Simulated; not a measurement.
# Cs3F6Y, a composed functional: a self-consistent calculation at fixed positions

Program: an electronic-structure code (development build), plane waves with its own PAW datasets. The cell is a known structure type with other elements put in, then strained and with its atoms displaced. It was generated, and needn't be a real material.

## Input

Lengths are in Å, energies in eV and positions fractional. Keys for the starting density, mixing and convergence are left out.

```yaml
crystal:
  lattice:
    - [0.074881, 4.867763, 5.13658]
    - [4.964442, 0.023014, 5.188446]
    - [4.92126, 4.876447, 0.066197]
  atoms:
    - { symbol: Cs, position: [0.251713, 0.247992, 0.253212] }
    - { symbol: Cs, position: [0.752864, 0.747012, 0.751175] }
    - { symbol: F, position: [0.789612, 0.222079, 0.215665] }
    - { symbol: F, position: [0.222035, 0.786229, 0.212038] }
    - { symbol: F, position: [0.218223, 0.782043, 0.789495] }
    - { symbol: F, position: [0.782926, 0.20858, 0.790513] }
    - { symbol: F, position: [0.216042, 0.214647, 0.779314] }
    - { symbol: F, position: [0.7869, 0.774129, 0.222941] }
    - { symbol: "Y", position: [0.996079, 0.992487, 0.012031] }
    - { symbol: Cs, position: [0.493444, 0.498186, 0.5119] }
kpoints:
  mp_grid: { grid: [3, 3, 3], shift: [0.0, 0.5, 0.0] }
magnetization:
  spin_polarized: false
scf:
  occupations: { method: fermi_dirac, width: 0.0491 }
  lower_state_search: "off"
hamiltonian:
  pseudopotentials: { kind: paw }
  xc: { exchange: r2scan, correlation: pbesol }
total_charge: -1
basis:
  ecutwfc: 500
```

## Result

- Free energy: -25831.4114 eV per cell, -2583.1411 eV per atom (its zero depends on the PAW datasets)
- Energy extrapolated to zero smearing: -25831.4004 eV per cell
- Valence electrons: 81
- k-points at the start of the run: 14
- Spin: not polarised

Electrons near each atom are the smooth valence density's integral over a sphere (radii in Å: Cs 1.40, F 0.96, Y 1.40). The spheres may overlap, only waves up to 11 Å⁻¹ are summed, and the values aren't ionic charges.

| Atom | Electrons |
|---|---|
| Cs 1 | 6.70 |
| Cs 2 | 6.69 |
| F 3 | 6.77 |
| F 4 | 6.78 |
| F 5 | 6.77 |
| F 6 | 6.77 |
| F 7 | 6.74 |
| F 8 | 6.75 |
| Y 9 | 9.18 |
| Cs 10 | 6.76 |

Long-wave Fourier components of the smooth valence density, as its integral over the cell times exp(-iG·r), in electrons:

| h k l | d, Å | Re | Im |
|---|---|---|---|
| 1 1 1 | 5.790 | 10.4 | 0.00 |
| 0 1 0 | 5.754 | 10.2 | 0.41 |
| 0 0 1 | 5.692 | 10.6 | -0.23 |
| 1 0 0 | 5.677 | 10.5 | -0.20 |
| 1 1 0 | 5.128 | 16.4 | 0.05 |
| 0 1 1 | 4.904 | 16.5 | 0.23 |
| 1 0 1 | 4.861 | 16.6 | -0.73 |
| 1 2 1 | 3.587 | 8.19 | 0.51 |
| 2 1 1 | 3.533 | 8.03 | -0.80 |
| 0 1 -1 | 3.523 | 8.06 | 0.62 |
| 1 0 -1 | 3.503 | 7.92 | 1.08 |
| 1 1 2 | 3.463 | 7.81 | 0.02 |
| 1 -1 0 | 3.441 | 7.60 | -0.30 |
| 2 2 1 | 3.089 | -1.19 | -0.20 |

This state isn't known to be the ground state.
